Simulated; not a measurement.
# PdSe2O8La2, a composed functional: a self-consistent calculation at fixed positions

Program: an electronic-structure code (development build), plane waves with its own PAW datasets. The cell is a known structure type with other elements put in, then strained and with its atoms displaced. It was generated, and needn't be a real material.

## Input

Lengths are in Å, energies in eV and positions fractional. Keys for the starting density, mixing and convergence are left out.

```yaml
crystal:
  lattice:
    - [5.128836, -0.003665, -0.049276]
    - [2.042089, 5.742128, -0.03858]
    - [0.432381, 1.935496, 7.008295]
  atoms:
    - { symbol: Pd, position: [0.492652, 0.002336, 0.499361] }
    - { symbol: Se, position: [0.103582, 0.685407, 0.709499] }
    - { symbol: Se, position: [0.877789, 0.317635, 0.282426] }
    - { symbol: O, position: [0.259769, 0.773119, 0.51166] }
    - { symbol: O, position: [0.74528, 0.204884, 0.497632] }
    - { symbol: O, position: [0.094304, 0.882197, 0.854512] }
    - { symbol: O, position: [0.91578, 0.142224, 0.150921] }
    - { symbol: O, position: [0.292149, 0.409566, 0.81859] }
    - { symbol: O, position: [0.709469, 0.609389, 0.177877] }
    - { symbol: O, position: [0.206999, 0.304154, 0.339266] }
    - { symbol: O, position: [0.786011, 0.692802, 0.663464] }
    - { symbol: La, position: [0.792368, 0.277886, 0.816053] }
    - { symbol: La, position: [0.185202, 0.729733, 0.177853] }
kpoints:
  mp_grid: { grid: [4, 3, 3], shift: [0.0, 0.0, 0.0] }
magnetization:
  spin_polarized: false
scf:
  occupations: { method: cold, width: 0.1942 }
  lower_state_search: "off"
hamiltonian:
  pseudopotentials: { kind: paw }
  xc: { exchange: { rpw86: 0.68, pbe: 0.32 }, correlation: pbe }
basis:
  ecutwfc: 420
```

## Result

- Free energy: -35129.0869 eV per cell, -2702.2375 eV per atom (its zero depends on the PAW datasets)
- Energy extrapolated to zero smearing: -35129.0839 eV per cell
- Valence electrons: 120
- k-points at the start of the run: 19
- Spin: not polarised

Electrons near each atom are the smooth valence density's integral over a sphere (radii in Å: Pd 1.40, Se 1.40, O 0.95, La 1.40). The spheres may overlap, only waves up to 11 Å⁻¹ are summed, and the values aren't ionic charges.

| Atom | Electrons |
|---|---|
| Pd 1 | 17.49 |
| Se 2 | 17.92 |
| Se 3 | 18.03 |
| O 4 | 5.84 |
| O 5 | 5.77 |
| O 6 | 5.80 |
| O 7 | 5.99 |
| O 8 | 5.85 |
| O 9 | 5.78 |
| O 10 | 5.78 |
| O 11 | 5.84 |
| La 12 | 8.24 |
| La 13 | 8.22 |

Long-wave Fourier components of the smooth valence density, as its integral over the cell times exp(-iG·r), in electrons:

| h k l | d, Å | Re | Im |
|---|---|---|---|
| 0 0 1 | 7.019 | -21.5 | 0.27 |
| 0 1 0 | 5.542 | -0.50 | 0.05 |
| 0 1 1 | 5.042 | -33.9 | -0.16 |
| 1 0 0 | 4.829 | 18.1 | 0.57 |
| 1 1 0 | 4.449 | 10.4 | -0.22 |
| 1 1 1 | 4.090 | -11.0 | -0.68 |
| 1 0 -1 | 4.059 | 3.88 | 0.81 |
| 1 0 1 | 3.902 | 25.4 | 0.32 |
| 0 1 -1 | 3.881 | 8.59 | -0.07 |
| 0 0 2 | 3.509 | -18.0 | -1.62 |
| 1 1 -1 | 3.495 | 41.4 | -1.07 |
| 0 1 2 | 3.396 | 51.5 | 1.30 |
| 1 -1 0 | 3.157 | -32.7 | -1.64 |
| 1 -1 -1 | 3.091 | 7.78 | -0.45 |

This state isn't known to be the ground state.
